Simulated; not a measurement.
# Nb4S4, PBE: a self-consistent calculation at fixed positions

Program: an electronic-structure code (development build), plane waves with its own PAW datasets. The cell is a known structure type with other elements put in, at an estimated volume. It was generated, and needn't be a real material.

## Input

Lengths are in Å, energies in eV and positions fractional. Keys for the starting density, mixing and convergence are left out.

```yaml
crystal:
  lattice:
    - [-3.49106123, 3.49106123, 3.04706099]
    - [3.49106123, -3.49106123, 3.04706099]
    - [3.49106123, 3.49106123, -3.04706099]
  atoms:
    - { symbol: Nb, position: [0.25, 0.25, 0.0], spin: 1, spin_axis: [0.60173, 0.60173, -0.5252] }
    - { symbol: Nb, position: [0.75, 0.75, 0.0], spin: -1, spin_axis: [0.60173, 0.60173, -0.5252] }
    - { symbol: Nb, position: [0.75, 0.25, 0.5], spin: 1, spin_axis: [0.60173, 0.60173, -0.5252] }
    - { symbol: Nb, position: [0.25, 0.75, 0.5], spin: -1, spin_axis: [0.60173, 0.60173, -0.5252] }
    - { symbol: S, position: [0.679, 0.179, 0.858] }
    - { symbol: S, position: [0.179, 0.321, 0.5] }
    - { symbol: S, position: [0.321, 0.821, 0.142] }
    - { symbol: S, position: [0.821, 0.679, 0.5] }
kpoints:
  mp_grid: { grid: [4, 4, 4], shift: [0.5, 0.5, 0.5] }
magnetization:
  noncollinear: true
  spin_orbit: false
scf:
  occupations: { method: fermi_dirac }
hamiltonian:
  pseudopotentials: { kind: paw }
  xc: pbe
basis:
  ecutwfc: 420
```

## Result

- Free energy: -21819.4945 eV per cell, -2727.4368 eV per atom (its zero depends on the PAW datasets)
- Energy extrapolated to zero smearing: -21819.3383 eV per cell
- Valence electrons: 76
- k-points at the start of the run: 17
- Spin: spinor wavefunctions, with every site's spin moment under 0.01 μB

Electrons near each atom are the smooth valence density's integral over a sphere (radii in Å: Nb 1.40, S 1.32). The spheres may overlap, only waves up to 11 Å⁻¹ are summed, and the values aren't ionic charges.

| Atom | Electrons |
|---|---|
| Nb 1 | 11.01 |
| Nb 2 | 11.01 |
| Nb 3 | 11.75 |
| Nb 4 | 11.75 |
| S 5 | 5.55 |
| S 6 | 5.55 |
| S 7 | 5.55 |
| S 8 | 5.55 |

Long-wave Fourier components of the smooth valence density, as the integral over the cell of the density times exp(-iG·r), in electrons:

| h k l | d, Å | Re | Im |
|---|---|---|---|
| 0 0 1 | 4.937 | -3.45 | 0.00 |
| 1 -1 0 | 4.937 | -3.45 | 0.00 |
| 1 -1 1 | 3.491 | 23.4 | 0.00 |
| 1 -1 -1 | 3.491 | 23.4 | 0.00 |
| 1 1 -1 | 3.047 | -16.7 | 0.00 |
| 0 1 1 | 2.779 | 6.45 | 0.00 |
| 0 1 -2 | 2.779 | -6.45 | 0.00 |
| 1 0 1 | 2.779 | -6.45 | 0.00 |
| 1 0 -2 | 2.779 | 6.45 | 0.00 |
| 1 -2 0 | 2.779 | -6.45 | 0.00 |
| 1 -2 1 | 2.779 | 6.45 | 0.00 |
| 2 -1 0 | 2.779 | 6.45 | 0.00 |
| 2 -1 -1 | 2.779 | -6.45 | 0.00 |
| 0 2 -1 | 2.593 | -1.27 | 0.00 |

This state isn't known to be the ground state.
